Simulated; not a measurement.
# Ag3Ge3Er3, r2SCAN: a self-consistent calculation at fixed positions

Program: an electronic-structure code (development build), plane waves with its own PAW datasets. The cell is strained, with displaced atoms. It was generated, and needn't be a real material.

## Input

Lengths are in Å, energies in eV and positions fractional. Keys for the starting density, mixing and convergence are left out.

```yaml
crystal:
  lattice:
    - [3.835007, 6.328415, -0.061666]
    - [-3.362295, 6.055494, -0.023473]
    - [-0.022524, -0.028989, 4.115216]
  atoms:
    - { symbol: Ag, position: [0.234186, 0.747883, 0.492956] }
    - { symbol: Ag, position: [0.728634, 0.999429, 0.511901] }
    - { symbol: Ag, position: [0.023052, 0.237214, 0.474951] }
    - { symbol: Ge, position: [0.007249, 0.989216, 0.998646] }
    - { symbol: Ge, position: [0.332651, 0.335571, 0.487651] }
    - { symbol: Ge, position: [0.6711, 0.66569, 0.517401] }
    - { symbol: Er, position: [0.577946, 0.416657, 0.019668] }
    - { symbol: Er, position: [0.411702, 0.995016, 0.997086] }
    - { symbol: Er, position: [0.00217, 0.583512, 0.018233] }
kpoints:
  mp_grid: { grid: [3, 3, 5], shift: [0.0, 0.5, 0.5] }
magnetization:
  spin_polarized: false
scf:
  occupations: { method: fermi_dirac }
  lower_state_search: standard
hamiltonian:
  pseudopotentials: { kind: paw }
  xc: r2scan
basis:
  ecutwfc: 500
```

## Result

- Free energy: -72015.6575 eV per cell, -8001.7397 eV per atom (its zero depends on the PAW datasets)
- Energy extrapolated to zero smearing: -72015.0666 eV per cell
- Valence electrons: 165
- k-points at the start of the run: 23
- Spin: not polarised

Electrons near each atom are the smooth valence density's integral over a sphere (radii in Å: Ag 1.40, Ge 1.40, Er 1.40). The spheres may overlap, only waves up to 11 Å⁻¹ are summed, and the values aren't ionic charges.

| Atom | Electrons |
|---|---|
| Ag 1 | 18.25 |
| Ag 2 | 18.20 |
| Ag 3 | 18.18 |
| Ge 4 | 13.05 |
| Ge 5 | 13.19 |
| Ge 6 | 13.12 |
| Er 7 | 19.95 |
| Er 8 | 19.98 |
| Er 9 | 19.99 |

Long-wave Fourier components of the smooth valence density, as its integral over the cell times exp(-iG·r), in electrons:

| h k l | d, Å | Re | Im |
|---|---|---|---|
| 1 0 0 | 6.424 | 2.36 | -4.37 |
| 1 1 0 | 6.178 | -0.15 | 2.15 |
| 0 1 0 | 6.014 | 3.65 | 1.65 |
| 0 0 1 | 4.115 | -5.12 | -5.24 |
| 2 1 0 | 3.696 | -2.99 | -2.22 |
| 1 -1 0 | 3.591 | -0.16 | -4.33 |
| 1 0 -1 | 3.490 | -1.33 | 3.09 |
| 1 2 0 | 3.461 | -4.67 | -3.47 |
| 1 1 -1 | 3.446 | -0.59 | -0.33 |
| 1 0 1 | 3.440 | -6.57 | -2.41 |
| 1 1 1 | 3.404 | -1.13 | -3.00 |
| 0 1 1 | 3.399 | -8.23 | 5.28 |
| 0 1 -1 | 3.393 | -1.59 | -3.34 |
| 2 0 0 | 3.212 | 16.6 | -10.0 |

This state isn't known to be the ground state.
